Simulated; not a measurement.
# PClBa2, PBE: a self-consistent calculation at fixed positions

Program: an electronic-structure code (development build), plane waves with its own PAW datasets. The cell matches entry 1541841 of the Crystallography Open Database, at 1.019 times its volume per atom.

## Input

Lengths are in Å, energies in eV and positions fractional. Keys for the starting density, mixing and convergence are left out.

```yaml
crystal:
  lattice:
    - [2.330154, 4.035941, 0.0]
    - [-2.330154, 4.035941, 0.0]
    - [-2.330154, 1.34531, 7.617907]
  atoms:
    - { symbol: P, position: [0.5, 0.0, 0.5] }
    - { symbol: Cl, position: [0.0, 0.0, 0.0] }
    - { symbol: Ba, position: [0.245, 0.51, 0.735] }
    - { symbol: Ba, position: [0.755, 0.49, 0.265] }
kpoints:
  mp_grid: { grid: [5, 5, 3], shift: [0.0, 0.5, 0.5] }
magnetization:
  spin_polarized: false
scf:
  occupations: { method: fermi_dirac }
  lower_state_search: "off"
hamiltonian:
  pseudopotentials: { kind: paw }
  xc: pbe
basis:
  ecutwfc: 420
```

## Result

- Free energy: -13741.0257 eV per cell, -3435.2564 eV per atom (its zero depends on the PAW datasets)
- Energy extrapolated to zero smearing: -13741.0249 eV per cell
- Valence electrons: 32
- k-points at the start of the run: 24
- Spin: not polarised

Electrons near each atom are the smooth valence density's integral over a sphere (radii in Å: P 1.39, Cl 1.28, Ba 1.40). The spheres may overlap, only waves up to 11 Å⁻¹ are summed, and the values aren't ionic charges.

| Atom | Electrons |
|---|---|
| P 1 | 4.38 |
| Cl 2 | 6.22 |
| Ba 3 | 7.36 |
| Ba 4 | 7.36 |

Long-wave Fourier components of the smooth valence density, as its integral over the cell times exp(-iG·r), in electrons:

| h k l | d, Å | Re | Im |
|---|---|---|---|
| 0 0 1 | 7.618 | 0.11 | 0.00 |
| 1 0 0 | 3.974 | 2.11 | 0.00 |
| 0 1 1 | 3.974 | 2.11 | 0.00 |
| 1 1 0 | 3.974 | 2.11 | 0.00 |
| 0 0 2 | 3.809 | -2.19 | 0.00 |
| 0 1 0 | 3.805 | -2.27 | 0.00 |
| 1 0 -1 | 3.805 | -2.27 | 0.00 |
| 1 1 1 | 3.805 | -2.27 | 0.00 |
| 1 0 1 | 3.296 | 14.3 | 0.00 |
| 1 1 -1 | 3.296 | 14.3 | 0.00 |
| 0 1 2 | 3.296 | 14.3 | 0.00 |
| 0 1 -1 | 3.025 | 2.80 | 0.00 |
| 1 0 -2 | 3.025 | 2.80 | 0.00 |
| 1 1 2 | 3.025 | 2.80 | 0.00 |

This state isn't known to be the ground state.
